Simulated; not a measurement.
# Ag10Se10K10, a composed functional: a self-consistent calculation at fixed positions

Program: an electronic-structure code (development build), plane waves with its own PAW datasets. The cell is a slab in vacuum. It was generated, and needn't be a real material.

## Input

Lengths are in Å, energies in eV and positions fractional. Keys for the starting density, mixing and convergence are left out.

```yaml
crystal:
  lattice:
    - [4.504412, 0.0, 0.0]
    - [0.0301, -7.675132, 0.0]
    - [0.0, 0.0, 37.53157598]
  atoms:
    - { symbol: Ag, position: [0.976828, 0.011479, 0.29213503] }
    - { symbol: Ag, position: [0.920718, 0.966821, 0.41031024] }
    - { symbol: Ag, position: [0.941931, 0.944906, 0.52686181] }
    - { symbol: Ag, position: [0.918576, 0.935845, 0.64957792] }
    - { symbol: Ag, position: [0.837016, 0.945798, 0.7699789] }
    - { symbol: Ag, position: [0.504206, 0.980392, 0.2310064] }
    - { symbol: Ag, position: [0.470428, 0.978185, 0.34858593] }
    - { symbol: Ag, position: [0.406783, 0.945632, 0.47398423] }
    - { symbol: Ag, position: [0.461262, 0.983464, 0.59219647] }
    - { symbol: Ag, position: [0.461708, 0.972011, 0.71184077] }
    - { symbol: Se, position: [0.975179, 0.197999, 0.23283129] }
    - { symbol: Se, position: [0.042935, 0.235114, 0.35457337] }
    - { symbol: Se, position: [0.969429, 0.158768, 0.46442428] }
    - { symbol: Se, position: [0.884374, 0.164173, 0.58715809] }
    - { symbol: Se, position: [0.903719, 0.171957, 0.70671223] }
    - { symbol: Se, position: [0.440683, 0.808445, 0.28999701] }
    - { symbol: Se, position: [0.493223, 0.764025, 0.40901745] }
    - { symbol: Se, position: [0.399897, 0.733321, 0.527992] }
    - { symbol: Se, position: [0.395989, 0.784527, 0.64755661] }
    - { symbol: Se, position: [0.39402, 0.741517, 0.77352403] }
    - { symbol: K, position: [0.989623, 0.668199, 0.22647597] }
    - { symbol: K, position: [0.960403, 0.650387, 0.34908501] }
    - { symbol: K, position: [0.96287, 0.622449, 0.47117967] }
    - { symbol: K, position: [0.963004, 0.63228, 0.59500263] }
    - { symbol: K, position: [0.89931, 0.605647, 0.70935821] }
    - { symbol: K, position: [0.488678, 0.322162, 0.29059108] }
    - { symbol: K, position: [0.470903, 0.341427, 0.40938049] }
    - { symbol: K, position: [0.417686, 0.304662, 0.53074262] }
    - { symbol: K, position: [0.388207, 0.302758, 0.64953042] }
    - { symbol: K, position: [0.38023, 0.31001, 0.76357125] }
kpoints:
  mp_grid: { grid: [4, 3, 1], shift: [0.5, 0.5, 0.0] }
magnetization:
  spin_polarized: false
scf:
  occupations: { method: fermi_dirac }
  lower_state_search: "off"
hamiltonian:
  pseudopotentials: { kind: paw }
  xc:
    exchange: { pbe: { weight: 1.0, kappa: 1.105, mu: 0.1727 } }
    correlation: pbe
efield:
  axis: 3
  dipole_correction: true
basis:
  ecutwfc: 420
```

## Result

- Free energy: -145321.7060 eV per cell, -4844.0569 eV per atom (its zero depends on the PAW datasets)
- Energy extrapolated to zero smearing: -145321.6871 eV per cell
- Valence electrons: 440
- k-points at the start of the run: 6
- Spin: not polarised

Electrons near each atom are the smooth valence density's integral over a sphere (radii in Å: Ag 1.40, Se 1.40, K 1.40). The spheres may overlap, only waves up to 11 Å⁻¹ are summed, and the values aren't ionic charges.

| Atom | Electrons |
|---|---|
| Ag 1 | 18.06 |
| Ag 2 | 18.11 |
| Ag 3 | 17.99 |
| Ag 4 | 18.14 |
| Ag 5 | 17.97 |
| Ag 6 | 18.00 |
| Ag 7 | 18.01 |
| Ag 8 | 18.08 |
| Ag 9 | 18.16 |
| Ag 10 | 18.03 |
| Se 11 | 14.95 |
| Se 12 | 14.98 |
| Se 13 | 15.06 |
| Se 14 | 15.10 |
| Se 15 | 15.05 |
| Se 16 | 15.08 |
| Se 17 | 15.07 |
| Se 18 | 15.04 |
| Se 19 | 15.17 |
| Se 20 | 14.92 |
| K 21 | 7.82 |
| K 22 | 7.87 |
| K 23 | 7.87 |
| K 24 | 7.88 |
| K 25 | 7.84 |
| K 26 | 7.88 |
| K 27 | 7.88 |
| K 28 | 7.86 |
| K 29 | 7.85 |
| K 30 | 7.84 |

Long-wave Fourier components of the smooth valence density, as the integral over the cell of the density times exp(-iG·r), in electrons:

| h k l | d, Å | Re | Im |
|---|---|---|---|
| 0 0 1 | 37.532 | -224 | -0.49 |
| 0 0 2 | 18.766 | -68.2 | 1.55 |
| 0 0 3 | 12.511 | 48.2 | -1.20 |
| 0 0 4 | 9.383 | 55.8 | 0.66 |
| 0 1 0 | 7.675 | 167 | 35.8 |
| 0 1 1 | 7.519 | -103 | -23.1 |
| 0 1 -1 | 7.519 | -65.5 | -16.6 |
| 0 0 5 | 7.506 | -0.24 | -2.24 |
| 0 1 2 | 7.104 | -29.4 | -1.46 |
| 0 1 -2 | 7.104 | -28.0 | 7.28 |
| 0 1 3 | 6.542 | 31.2 | 0.45 |
| 0 1 -3 | 6.542 | 10.9 | -16.5 |
| 0 0 6 | 6.255 | -38.5 | 2.88 |
| 0 1 4 | 5.941 | 30.9 | 8.01 |

This state isn't known to be the ground state.
